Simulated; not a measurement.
# O4PrClBi2, PBE: a self-consistent calculation at fixed positions

Program: an electronic-structure code (development build), plane waves with its own PAW datasets. The cell is strained, with displaced atoms. It was generated, and needn't be a real material.

## Input

Lengths are in Å, energies in eV and positions fractional. Keys for the starting density, mixing and convergence are left out.

```yaml
crystal:
  lattice:
    - [3.96082, 0.106862, -0.077469]
    - [0.106862, 3.67068, -0.083082]
    - [-0.177975, -0.190869, 8.640686]
  atoms:
    - { symbol: O, position: [0.50007, 0.980126, 0.842708] }
    - { symbol: O, position: [0.012093, 0.517731, 0.838949] }
    - { symbol: O, position: [0.509944, 0.022723, 0.166269] }
    - { symbol: O, position: [0.009274, 0.511785, 0.150864] }
    - { symbol: Pr, position: [0.014128, 0.996588, 0.998382] }
    - { symbol: Cl, position: [0.012748, 0.004704, 0.502367] }
    - { symbol: Bi, position: [0.499755, 0.513018, 0.712162] }
    - { symbol: Bi, position: [0.48309, 0.494517, 0.288537] }
kpoints:
  mp_grid: { grid: [5, 5, 2], shift: [0.0, 0.5, 0.0] }
magnetization:
  spin_polarized: false
scf:
  occupations: { method: fermi_dirac }
  lower_state_search: "off"
hamiltonian:
  pseudopotentials: { kind: paw }
  xc: pbe
basis:
  ecutwfc: 420
```

## Result

- Free energy: -35080.7196 eV per cell, -4385.0899 eV per atom (its zero depends on the PAW datasets)
- Energy extrapolated to zero smearing: -35080.4996 eV per cell
- Valence electrons: 74
- k-points at the start of the run: 26
- Spin: not polarised

Electrons near each atom are the smooth valence density's integral over a sphere (radii in Å: O 0.95, Pr 1.40, Cl 1.28, Bi 1.40). The spheres may overlap, only waves up to 11 Å⁻¹ are summed, and the values aren't ionic charges.

| Atom | Electrons |
|---|---|
| O 1 | 5.78 |
| O 2 | 5.75 |
| O 3 | 5.78 |
| O 4 | 5.74 |
| Pr 5 | 10.68 |
| Cl 6 | 6.22 |
| Bi 7 | 12.89 |
| Bi 8 | 12.92 |

Long-wave Fourier components of the smooth valence density, as the integral over the cell of the density times exp(-iG·r), in electrons:

| h k l | d, Å | Re | Im |
|---|---|---|---|
| 0 0 1 | 8.629 | 11.2 | 0.26 |
| 0 0 2 | 4.315 | -13.9 | 0.11 |
| 1 0 0 | 3.954 | -7.30 | -2.49 |
| 0 1 0 | 3.664 | -7.11 | 1.31 |
| 1 0 -1 | 3.648 | 8.14 | -0.67 |
| 1 0 1 | 3.543 | 6.85 | 0.14 |
| 0 1 -1 | 3.426 | 8.77 | 0.81 |
| 0 1 1 | 3.321 | 4.22 | 0.47 |
| 1 0 -2 | 2.972 | 22.7 | 0.52 |
| 0 0 3 | 2.877 | -5.46 | 0.15 |
| 1 0 2 | 2.861 | 22.9 | -0.44 |
| 0 1 -2 | 2.854 | 21.9 | -0.92 |
| 1 1 0 | 2.764 | 5.43 | 1.46 |
| 0 1 2 | 2.735 | 19.0 | -0.11 |

This state isn't known to be the ground state. Spin polarisation was switched off, and a magnetic state may lie much lower.
